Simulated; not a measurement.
# HgO3, PBE: a self-consistent calculation at fixed positions

Program: an electronic-structure code (development build), plane waves with its own PAW datasets. The system is an isolated atom, molecule or cluster in a periodic box.

## Input

Lengths are in Å, energies in eV and positions fractional. Keys for the starting density, mixing and convergence are left out.

```yaml
crystal:
  lattice:
    - [14.89965, 0.0, 0.0]
    - [0.0, 14.89965, 0.0]
    - [0.0, 0.0, 14.89965]
  atoms:
    - { symbol: Hg, position: [0.5, 0.5, 0.5] }
    - { symbol: O, position: [0.606002447, 0.5, 0.543547587] }
    - { symbol: O, position: [0.446998776, 0.591800812, 0.543547587] }
    - { symbol: O, position: [0.446998776, 0.408199188, 0.543547587] }
kpoints:
  mp_grid: { grid: [1, 1, 1], shift: [0.0, 0.0, 0.0] }
magnetization:
  spin_polarized: false
scf:
  occupations: { method: fermi_dirac }
  lower_state_search: "off"
hamiltonian:
  pseudopotentials: { kind: paw }
  xc: pbe
basis:
  ecutwfc: 420
```

## Result

- Free energy: -15499.4975 eV per cell, -3874.8744 eV per atom (its zero depends on the PAW datasets)
- Energy extrapolated to zero smearing: -15499.4894 eV per cell
- Valence electrons: 38
- k-points at the start of the run: 1
- Spin: not polarised

Electrons near each atom are the smooth valence density's integral over a sphere (radii in Å: Hg 1.40, O 0.95). The spheres may overlap, only waves up to 11 Å⁻¹ are summed, and the values aren't ionic charges.

| Atom | Electrons |
|---|---|
| Hg 1 | 20.29 |
| O 2 | 5.64 |
| O 3 | 5.64 |
| O 4 | 5.64 |

Long-wave Fourier components of the smooth valence density, as its integral over the cell times exp(-iG·r), in electrons:

| h k l | d, Å | Re | Im |
|---|---|---|---|
| 0 0 1 | 14.900 | -36.6 | 4.97 |
| 0 1 0 | 14.900 | -35.3 | 0.00 |
| 1 0 0 | 14.900 | -35.3 | -0.22 |
| 0 1 1 | 10.536 | 34.1 | -4.38 |
| 0 1 -1 | 10.536 | 34.1 | 4.38 |
| 1 0 1 | 10.536 | 34.1 | -4.17 |
| 1 0 -1 | 10.536 | 34.0 | 4.59 |
| 1 1 0 | 10.536 | 32.8 | -0.42 |
| 1 -1 0 | 10.536 | 32.8 | -0.42 |
| 1 1 1 | 8.602 | -31.6 | 4.22 |
| 1 1 -1 | 8.602 | -31.8 | -3.42 |
| 1 -1 1 | 8.602 | -31.6 | 4.22 |
| 1 -1 -1 | 8.602 | -31.8 | -3.42 |
| 0 0 2 | 7.450 | 32.8 | -9.13 |

This state isn't known to be the ground state.
